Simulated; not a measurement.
# PLiS4CuZnWO6Sr2, PBE: a self-consistent calculation at fixed positions

Program: an electronic-structure code (development build), plane waves with its own PAW datasets. The cell is a stack of two films. It was generated, and needn't be a real material.

## Input

Lengths are in Å, energies in eV and positions fractional. Keys for the starting density, mixing and convergence are left out.

```yaml
crystal:
  lattice:
    - [5.573498, 0.059784, -0.01458]
    - [2.840263, 5.132804, -0.039038]
    - [-0.025544, -0.062141, 9.971287]
  atoms:
    - { symbol: P, position: [0.792995, 0.62162, 0.256245] }
    - { symbol: Li, position: [0.115199, 0.967358, 0.133153] }
    - { symbol: S, position: [0.559888, 0.656059, 0.083215] }
    - { symbol: S, position: [0.583948, 0.581023, 0.420886] }
    - { symbol: S, position: [0.861633, 0.911892, 0.312904] }
    - { symbol: S, position: [0.16602, 0.318894, 0.206901] }
    - { symbol: Cu, position: [0.475542, 0.260258, 0.384487] }
    - { symbol: Zn, position: [0.863771, 0.489655, 0.575028] }
    - { symbol: W, position: [0.537156, 0.159315, 0.796668] }
    - { symbol: O, position: [0.898146, 0.97719, 0.911106] }
    - { symbol: O, position: [0.723341, 0.328798, 0.675253] }
    - { symbol: O, position: [0.167591, 0.338941, 0.673951] }
    - { symbol: O, position: [0.348203, 0.974542, 0.919165] }
    - { symbol: O, position: [0.350796, 0.521393, 0.914285] }
    - { symbol: O, position: [0.714449, 0.788915, 0.678237] }
    - { symbol: Sr, position: [0.86607, 0.486268, 0.903952] }
    - { symbol: Sr, position: [0.197614, 0.823861, 0.683528] }
kpoints:
  mp_grid: { grid: [4, 4, 2], shift: [0.0, 0.5, 0.5] }
magnetization:
  spin_polarized: false
scf:
  occupations: { method: fermi_dirac }
  lower_state_search: "off"
hamiltonian:
  pseudopotentials: { kind: paw }
  xc: pbe
basis:
  ecutwfc: 420
```

## Result

- Free energy: -35393.6081 eV per cell, -2081.9769 eV per atom (its zero depends on the PAW datasets)
- Energy extrapolated to zero smearing: -35393.5177 eV per cell
- Valence electrons: 133
- k-points at the start of the run: 16
- Spin: not polarised

Electrons near each atom are the smooth valence density's integral over a sphere (radii in Å: P 1.39, Li 1.40, S 1.32, Cu 1.40, Zn 1.40, W 1.40, O 0.95, Sr 1.40). The spheres may overlap, only waves up to 11 Å⁻¹ are summed, and the values aren't ionic charges.

| Atom | Electrons |
|---|---|
| P 1 | 5.61 |
| Li 2 | 2.91 |
| S 3 | 5.54 |
| S 4 | 5.68 |
| S 5 | 5.59 |
| S 6 | 5.51 |
| Cu 7 | 18.53 |
| Zn 8 | 12.96 |
| W 9 | 12.04 |
| O 10 | 5.51 |
| O 11 | 5.68 |
| O 12 | 5.67 |
| O 13 | 5.47 |
| O 14 | 5.50 |
| O 15 | 5.66 |
| Sr 16 | 8.24 |
| Sr 17 | 7.98 |

Long-wave Fourier components of the smooth valence density, as its integral over the cell times exp(-iG·r), in electrons:

| h k l | d, Å | Re | Im |
|---|---|---|---|
| 0 0 1 | 9.971 | -8.15 | 21.1 |
| 0 1 0 | 5.102 | -13.0 | -15.6 |
| 0 0 2 | 4.985 | -10.8 | 15.7 |
| 1 1 0 | 4.935 | -10.3 | 6.53 |
| 1 0 0 | 4.848 | -14.9 | 11.6 |
| 0 1 -1 | 4.565 | 13.7 | 10.0 |
| 0 1 1 | 4.519 | 9.82 | 12.3 |
| 1 1 -1 | 4.441 | -1.02 | -6.06 |
| 1 1 1 | 4.405 | 11.8 | -6.80 |
| 1 0 1 | 4.362 | 0.78 | -2.71 |
| 1 0 -1 | 4.357 | 8.97 | -14.5 |
| 0 1 -2 | 3.588 | -26.8 | -3.69 |
| 0 1 2 | 3.544 | 6.19 | 14.1 |
| 1 1 -2 | 3.526 | 33.8 | -16.1 |

This state isn't known to be the ground state.
